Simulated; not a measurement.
# Er2Cs2Se6Zn2, PBE: a self-consistent calculation at fixed positions

Program: an electronic-structure code (development build), plane waves with its own PAW datasets. The cell is strained, with displaced atoms. It was generated, and needn't be a real material.

## Input

Lengths are in Å, energies in eV and positions fractional. Keys for the starting density, mixing and convergence are left out.

```yaml
crystal:
  lattice:
    - [4.110786, 0.007261, -0.037537]
    - [2.041444, -7.755804, 0.035031]
    - [0.099003, 0.073864, -10.628415]
  atoms:
    - { symbol: Er, position: [0.993276, 0.001714, 0.995484] }
    - { symbol: Er, position: [0.995863, 0.983688, 0.48624] }
    - { symbol: Cs, position: [0.73305, 0.530397, 0.737596] }
    - { symbol: Cs, position: [0.236604, 0.45306, 0.252104] }
    - { symbol: Se, position: [0.40776, 0.230168, 0.935315] }
    - { symbol: Se, position: [0.670823, 0.763137, 0.422044] }
    - { symbol: Se, position: [0.634093, 0.78917, 0.071921] }
    - { symbol: Se, position: [0.448769, 0.216947, 0.566058] }
    - { symbol: Se, position: [0.052568, 0.915265, 0.751227] }
    - { symbol: Se, position: [0.949597, 0.108573, 0.274004] }
    - { symbol: Zn, position: [0.441913, 0.093161, 0.72643] }
    - { symbol: Zn, position: [0.506924, 0.900697, 0.254853] }
kpoints:
  mp_grid: { grid: [5, 3, 2], shift: [0.0, 0.0, 0.0] }
magnetization:
  spin_polarized: false
scf:
  occupations: { method: fermi_dirac }
  lower_state_search: "off"
hamiltonian:
  pseudopotentials: { kind: paw }
  xc: pbe
basis:
  ecutwfc: 420
```

## Result

- Free energy: -74978.4033 eV per cell, -6248.2003 eV per atom (its zero depends on the PAW datasets)
- Energy extrapolated to zero smearing: -74977.8261 eV per cell
- Valence electrons: 182
- k-points at the start of the run: 16
- Spin: not polarised

Electrons near each atom are the smooth valence density's integral over a sphere (radii in Å: Er 1.40, Cs 1.40, Se 1.40, Zn 1.40). The spheres may overlap, only waves up to 11 Å⁻¹ are summed, and the values aren't ionic charges.

| Atom | Electrons |
|---|---|
| Er 1 | 20.07 |
| Er 2 | 20.22 |
| Cs 3 | 6.70 |
| Cs 4 | 6.70 |
| Se 5 | 15.12 |
| Se 6 | 15.36 |
| Se 7 | 15.32 |
| Se 8 | 15.48 |
| Se 9 | 15.21 |
| Se 10 | 15.24 |
| Zn 11 | 11.96 |
| Zn 12 | 11.93 |

Long-wave Fourier components of the smooth valence density, as its integral over the cell times exp(-iG·r), in electrons:

| h k l | d, Å | Re | Im |
|---|---|---|---|
| 0 0 1 | 10.626 | -4.60 | -2.88 |
| 0 1 0 | 7.759 | 79.1 | -0.48 |
| 0 1 -1 | 6.308 | -18.7 | -0.54 |
| 0 1 1 | 6.225 | 15.8 | -0.42 |
| 0 0 2 | 5.313 | 13.0 | 5.98 |
| 0 1 -2 | 4.412 | 13.8 | -3.23 |
| 0 1 2 | 4.356 | 12.5 | 3.85 |
| 1 0 0 | 3.977 | 2.00 | 7.71 |
| 1 1 0 | 3.970 | 0.91 | 6.93 |
| 0 2 0 | 3.879 | 8.94 | 2.65 |
| 1 0 1 | 3.751 | 15.4 | -7.59 |
| 1 1 1 | 3.736 | -19.8 | 1.62 |
| 1 1 -1 | 3.702 | 17.1 | -6.84 |
| 1 0 -1 | 3.699 | -17.4 | -0.62 |

This state isn't known to be the ground state.
